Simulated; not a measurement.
# Ag2GdIn, r2SCAN: a self-consistent calculation at fixed positions

Program: an electronic-structure code (development build), plane waves with its own PAW datasets. The cell matches entry 1509805 of the Crystallography Open Database, at 0.994 times its volume per atom.

## Input

Lengths are in Å, energies in eV and positions fractional. Keys for the starting density, mixing and convergence are left out.

```yaml
crystal:
  lattice:
    - [0.0, 3.4757881, 3.4757881]
    - [3.4757881, 0.0, 3.4757881]
    - [3.4757881, 3.4757881, 0.0]
  atoms:
    - { symbol: Ag, position: [0.25, 0.25, 0.25] }
    - { symbol: Ag, position: [0.75, 0.75, 0.75] }
    - { symbol: Gd, position: [0.0, 0.0, 0.0] }
    - { symbol: In, position: [0.5, 0.5, 0.5] }
kpoints:
  mp_grid: { grid: [5, 5, 5], shift: [0.0, 0.0, 0.0] }
magnetization:
  spin_polarized: false
scf:
  occupations: { method: fermi_dirac }
  lower_state_search: standard
hamiltonian:
  pseudopotentials: { kind: paw }
  xc: r2scan
basis:
  ecutwfc: 500
```

## Result

- Free energy: -30159.4649 eV per cell, -7539.8662 eV per atom (its zero depends on the PAW datasets)
- Energy extrapolated to zero smearing: -30159.3746 eV per cell
- Valence electrons: 69
- k-points at the start of the run: 63 (the crystal's symmetry wasn't imposed)
- Spin: not polarised

Electrons near each atom are the smooth valence density's integral over a sphere (radii in Å: Ag 1.40, Gd 1.40, In 1.40). The spheres may overlap, only waves up to 11 Å⁻¹ are summed, and the values aren't ionic charges.

| Atom | Electrons |
|---|---|
| Ag 1 | 18.16 |
| Ag 2 | 18.16 |
| Gd 3 | 15.89 |
| In 4 | 11.50 |

Long-wave Fourier components of the smooth valence density, as its integral over the cell times exp(-iG·r), in electrons:

| h k l | d, Å | Re | Im |
|---|---|---|---|
| 0 0 1 | 4.013 | 3.52 | 0.00 |
| 0 1 0 | 4.013 | 3.52 | 0.00 |
| 1 0 0 | 4.013 | 3.52 | 0.00 |
| 1 1 1 | 4.013 | 3.52 | 0.00 |
| 0 1 1 | 3.476 | -7.53 | 0.00 |
| 1 0 1 | 3.476 | -7.53 | 0.00 |
| 1 1 0 | 3.476 | -7.53 | 0.00 |
| 0 1 -1 | 2.458 | 36.1 | 0.00 |
| 1 0 -1 | 2.458 | 36.1 | 0.00 |
| 1 1 2 | 2.458 | 36.1 | 0.00 |
| 1 2 1 | 2.458 | 36.1 | 0.00 |
| 1 -1 0 | 2.458 | 36.1 | 0.00 |
| 2 1 1 | 2.458 | 36.1 | 0.00 |
| 0 1 2 | 2.096 | 2.09 | 0.00 |

This state isn't known to be the ground state.
